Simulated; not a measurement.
# Pd2Mn2, a composed functional: a self-consistent calculation at fixed positions

Program: an electronic-structure code (development build), plane waves with its own PAW datasets. The cell is a slab in vacuum. It was generated, and needn't be a real material.

## Input

Lengths are in Å, energies in eV and positions fractional. Keys for the starting density, mixing and convergence are left out.

```yaml
crystal:
  lattice:
    - [3.145749, 0.0, 0.0]
    - [-0.003028, 3.095171, 0.0]
    - [0.0, 0.0, 21.69399804]
  atoms:
    - { symbol: Pd, position: [0.508734, 0.468835, 0.45674493] }
    - { symbol: Pd, position: [0.512986, 0.547285, 0.60818656] }
    - { symbol: Mn, position: [0.034108, 0.930863, 0.39181344] }
    - { symbol: Mn, position: [0.007816, 0.022993, 0.52870777] }
kpoints:
  mp_grid: { grid: [6, 6, 1], shift: [0.0, 0.0, 0.0] }
magnetization:
  spin_polarized: false
scf:
  occupations: { method: fermi_dirac }
  lower_state_search: "off"
hamiltonian:
  pseudopotentials: { kind: paw }
  xc:
    exchange: { pbe: { weight: 1.0, kappa: 0.992, mu: 0.1093 } }
    correlation: { pbe: { weight: 1.0, beta: 0.0762 } }
efield:
  axis: 3
  dipole_correction: true
basis:
  ecutwfc: 420
```

## Result

- Free energy: -21477.3109 eV per cell, -5369.3277 eV per atom (its zero depends on the PAW datasets)
- Energy extrapolated to zero smearing: -21477.0792 eV per cell
- Valence electrons: 66
- k-points at the start of the run: 20
- Spin: not polarised

Electrons near each atom are the smooth valence density's integral over a sphere (radii in Å: Pd 1.40, Mn 1.40). The spheres may overlap, only waves up to 11 Å⁻¹ are summed, and the values aren't ionic charges.

| Atom | Electrons |
|---|---|
| Pd 1 | 17.33 |
| Pd 2 | 16.98 |
| Mn 3 | 14.13 |
| Mn 4 | 14.19 |

Long-wave Fourier components of the smooth valence density, as its integral over the cell times exp(-iG·r), in electrons:

| h k l | d, Å | Re | Im |
|---|---|---|---|
| 0 0 1 | 21.694 | -57.3 | -0.25 |
| 0 0 2 | 10.847 | 35.1 | 1.06 |
| 0 0 3 | 7.231 | -9.59 | -2.54 |
| 0 0 4 | 5.423 | -9.08 | 4.14 |
| 0 0 5 | 4.339 | 15.3 | -4.98 |
| 0 0 6 | 3.616 | -10.3 | 4.43 |
| 1 0 0 | 3.146 | -3.06 | -1.14 |
| 1 0 1 | 3.113 | 0.61 | -7.91 |
| 1 0 -1 | 3.113 | 4.10 | 9.65 |
| 0 0 7 | 3.099 | -0.14 | -2.50 |
| 0 1 0 | 3.095 | -3.12 | 4.05 |
| 0 1 1 | 3.064 | 2.61 | -10.4 |
| 0 1 -1 | 3.064 | 2.16 | 5.59 |
| 1 0 2 | 3.021 | 2.01 | 11.3 |

This state isn't known to be the ground state.
